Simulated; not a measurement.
# C15, PBE: a self-consistent calculation at fixed positions

Program: an electronic-structure code (development build), plane waves with its own PAW datasets. The cell is a crystal's, with a point defect. It was generated, and needn't be a real material.

## Input

Lengths are in Å, energies in eV and positions fractional. Keys for the starting density, mixing and convergence are left out.

```yaml
crystal:
  lattice:
    - [0.0, 3.57893878, 3.57893878]
    - [3.57893878, 0.0, 3.57893878]
    - [3.57893878, 3.57893878, 0.0]
  atoms:
    - { symbol: C, position: [0.0, 0.0, 0.0] }
    - { symbol: C, position: [0.0, 0.0, 0.5] }
    - { symbol: C, position: [0.0, 0.5, 0.0] }
    - { symbol: C, position: [0.0, 0.5, 0.5], spin: 0.25 }
    - { symbol: C, position: [0.5, 0.0, 0.0] }
    - { symbol: C, position: [0.5, 0.0, 0.5], spin: 0.25 }
    - { symbol: C, position: [0.5, 0.5, 0.0], spin: 0.25 }
    - { symbol: C, position: [0.5, 0.5, 0.5], spin: 0.25 }
    - { symbol: C, position: [0.125, 0.125, 0.125] }
    - { symbol: C, position: [0.125, 0.125, 0.625] }
    - { symbol: C, position: [0.125, 0.625, 0.125] }
    - { symbol: C, position: [0.125, 0.625, 0.625] }
    - { symbol: C, position: [0.625, 0.125, 0.125] }
    - { symbol: C, position: [0.625, 0.125, 0.625] }
    - { symbol: C, position: [0.625, 0.625, 0.125] }
kpoints:
  mp_grid: { grid: [4, 4, 4], shift: [0.0, 0.0, 0.0] }
magnetization:
  spin_polarized: true
scf:
  occupations: { method: fermi_dirac }
hamiltonian:
  pseudopotentials: { kind: paw }
  xc: pbe
basis:
  ecutwfc: 420
total_charge: 3
```

## Result

- Free energy: -3789.7485 eV per cell, -252.6499 eV per atom (its zero depends on the PAW datasets)
- Energy extrapolated to zero smearing: -3789.7045 eV per cell
- Valence electrons: 57
- k-points at the start of the run: 8
- Spin: collinear, with every site's spin moment under 0.01 μB

Electrons near each atom are the smooth valence density's integral over a sphere (radii in Å: C 1.06). The spheres may overlap, only waves up to 11 Å⁻¹ are summed, and the values aren't ionic charges.

| Atom | Electrons |
|---|---|
| C 1 | 4.47 |
| C 2 | 4.47 |
| C 3 | 4.47 |
| C 4 | 4.00 |
| C 5 | 4.47 |
| C 6 | 4.00 |
| C 7 | 4.00 |
| C 8 | 4.00 |
| C 9 | 4.46 |
| C 10 | 4.47 |
| C 11 | 4.47 |
| C 12 | 4.47 |
| C 13 | 4.47 |
| C 14 | 4.47 |
| C 15 | 4.47 |

Long-wave Fourier components of the smooth valence density, as its integral over the cell times exp(-iG·r), in electrons:

| h k l | d, Å | Re | Im |
|---|---|---|---|
| 0 0 1 | 4.133 | 2.26 | -2.11 |
| 0 1 0 | 4.133 | 2.26 | -2.11 |
| 1 0 0 | 4.133 | 2.26 | -2.11 |
| 1 1 1 | 4.133 | -2.26 | -2.11 |
| 0 1 1 | 3.579 | 0.00 | 2.74 |
| 1 0 1 | 3.579 | 0.00 | 2.74 |
| 1 1 0 | 3.579 | 0.00 | 2.74 |
| 0 1 -1 | 2.531 | -1.97 | 0.00 |
| 1 0 -1 | 2.531 | -1.97 | 0.00 |
| 1 1 2 | 2.531 | 1.97 | 0.00 |
| 1 2 1 | 2.531 | 1.97 | 0.00 |
| 1 -1 0 | 2.531 | -1.97 | 0.00 |
| 2 1 1 | 2.531 | 1.97 | 0.00 |
| 0 2 1 | 2.158 | -0.89 | -1.05 |

This state isn't known to be the ground state.
